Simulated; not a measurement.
# Hf2Te2Ge2, r2SCAN: a self-consistent calculation at fixed positions

Program: an electronic-structure code (development build), plane waves with its own PAW datasets. The cell is strained, with displaced atoms. It was generated, and needn't be a real material.

## Input

Lengths are in Å, energies in eV and positions fractional. Keys for the starting density, mixing and convergence are left out.

```yaml
crystal:
  lattice:
    - [3.838251, 0.017747, 0.003283]
    - [0.017747, 3.847685, 0.005115]
    - [0.007211, 0.011235, 8.46566]
  atoms:
    - { symbol: Hf, position: [0.965267, 0.468752, 0.232881] }
    - { symbol: Hf, position: [0.450033, 0.973475, 0.756233] }
    - { symbol: Te, position: [0.978862, 0.528154, 0.61688] }
    - { symbol: Te, position: [0.468346, 0.970975, 0.365501] }
    - { symbol: Ge, position: [0.963589, 0.00947, 0.001904] }
    - { symbol: Ge, position: [0.495878, 0.429035, 0.024539] }
kpoints:
  mp_grid: { grid: [5, 5, 2], shift: [0.0, 0.5, 0.0] }
magnetization:
  spin_polarized: false
scf:
  occupations: { method: fermi_dirac, width: 0.0104 }
  lower_state_search: "off"
hamiltonian:
  pseudopotentials: { kind: paw }
  xc: r2scan
basis:
  ecutwfc: 500
```

## Result

- Free energy: -54064.9802 eV per cell, -9010.8300 eV per atom (its zero depends on the PAW datasets)
- Energy extrapolated to zero smearing: -54064.9802 eV per cell
- Valence electrons: 112
- k-points at the start of the run: 26
- Spin: not polarised

Electrons near each atom are the smooth valence density's integral over a sphere (radii in Å: Hf 1.40, Te 1.40, Ge 1.40). The spheres may overlap, only waves up to 11 Å⁻¹ are summed, and the values aren't ionic charges.

| Atom | Electrons |
|---|---|
| Hf 1 | 24.13 |
| Hf 2 | 23.89 |
| Te 3 | 14.31 |
| Te 4 | 14.31 |
| Ge 5 | 13.25 |
| Ge 6 | 13.30 |

Long-wave Fourier components of the smooth valence density, as its integral over the cell times exp(-iG·r), in electrons:

| h k l | d, Å | Re | Im |
|---|---|---|---|
| 0 0 1 | 8.466 | 9.14 | -3.23 |
| 0 0 2 | 4.233 | -18.9 | -6.56 |
| 0 1 0 | 3.848 | 1.09 | -1.92 |
| 1 0 0 | 3.838 | 0.39 | -0.37 |
| 0 1 1 | 3.506 | -6.75 | 15.7 |
| 0 1 -1 | 3.499 | 8.05 | -31.8 |
| 1 0 1 | 3.498 | 7.72 | -17.5 |
| 1 0 -1 | 3.493 | -7.20 | 22.9 |
| 0 1 2 | 2.851 | -3.23 | 20.8 |
| 1 0 2 | 2.846 | 6.15 | -15.9 |
| 0 1 -2 | 2.843 | 1.16 | -28.8 |
| 1 0 -2 | 2.841 | -2.10 | 23.6 |
| 0 0 3 | 2.822 | 22.8 | -3.12 |
| 1 1 0 | 2.730 | -28.6 | -11.2 |

This state isn't known to be the ground state.
